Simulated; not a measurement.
# ErS2Rb, a composed functional +U: a self-consistent calculation at fixed positions

Program: an electronic-structure code (development build), plane waves with its own PAW datasets. The cell is a known structure type with other elements put in, at an estimated volume. It was generated, and needn't be a real material.

## Input

Lengths are in Å, energies in eV and positions fractional. Keys for the starting density, mixing and convergence are left out.

```yaml
crystal:
  lattice:
    - [2.018499, 3.496141, 0.0]
    - [-2.018499, 3.496141, 0.0]
    - [-2.018499, 1.165377, 7.644859]
  atoms:
    - { symbol: Er, position: [0.5, 0.0, 0.5] }
    - { symbol: S, position: [0.2305, 0.539, 0.6915] }
    - { symbol: S, position: [0.7695, 0.461, 0.3085] }
    - { symbol: Rb, position: [0.0, 0.0, 0.0] }
kpoints:
  mp_grid: { grid: [5, 5, 3], shift: [0.0, 0.5, 0.5] }
magnetization:
  spin_polarized: false
scf:
  occupations: { method: cold, width: 0.0228 }
hamiltonian:
  pseudopotentials: { kind: paw }
  xc:
    exchange: { pbe: { weight: 1.0, kappa: 0.881, mu: 0.2333 } }
    correlation: pbe
  hubbard:
    projectors: all-electron-ortho-atomic
    sites: [{ species: Er, l: f, u_eff: 2.29 }]
basis:
  ecutwfc: 420
```

## Result

- Free energy: -17197.9696 eV per cell, -4299.4924 eV per atom (its zero depends on the PAW datasets)
- Energy extrapolated to zero smearing: -17197.9698 eV per cell
- Valence electrons: 43
- k-points at the start of the run: 24
- Spin: not polarised

Electrons near each atom are the smooth valence density's integral over a sphere (radii in Å: Er 1.40, S 1.32, Rb 1.40). The spheres may overlap, only waves up to 11 Å⁻¹ are summed, and the values aren't ionic charges.

| Atom | Electrons |
|---|---|
| Er 1 | 19.95 |
| S 2 | 5.36 |
| S 3 | 5.36 |
| Rb 4 | 7.49 |

Eigenvalues of the Hubbard occupation matrices (for one spin):

- Er 1 4f: 0.07 0.69 0.98 1.00 1.00 1.00 1.00

Long-wave Fourier components of the smooth valence density, as its integral over the cell times exp(-iG·r), in electrons:

| h k l | d, Å | Re | Im |
|---|---|---|---|
| 0 0 1 | 7.645 | -16.4 | 0.00 |
| 0 0 2 | 3.822 | 16.3 | 0.00 |
| 1 0 0 | 3.456 | -9.96 | 0.00 |
| 0 1 1 | 3.456 | -9.97 | 0.00 |
| 1 1 0 | 3.456 | -9.96 | 0.00 |
| 1 1 1 | 3.344 | 14.0 | 0.00 |
| 0 1 0 | 3.344 | 14.0 | 0.00 |
| 1 0 -1 | 3.344 | 14.0 | 0.00 |
| 0 1 2 | 2.985 | 23.3 | 0.00 |
| 1 0 1 | 2.985 | 23.3 | 0.00 |
| 1 1 -1 | 2.985 | 23.3 | 0.00 |
| 0 1 -1 | 2.780 | -7.38 | 0.00 |
| 1 0 -2 | 2.780 | -7.39 | 0.00 |
| 1 1 2 | 2.780 | -7.39 | 0.00 |

A later search on this cell and these settings reached a lower state, so the state above isn't the ground state.
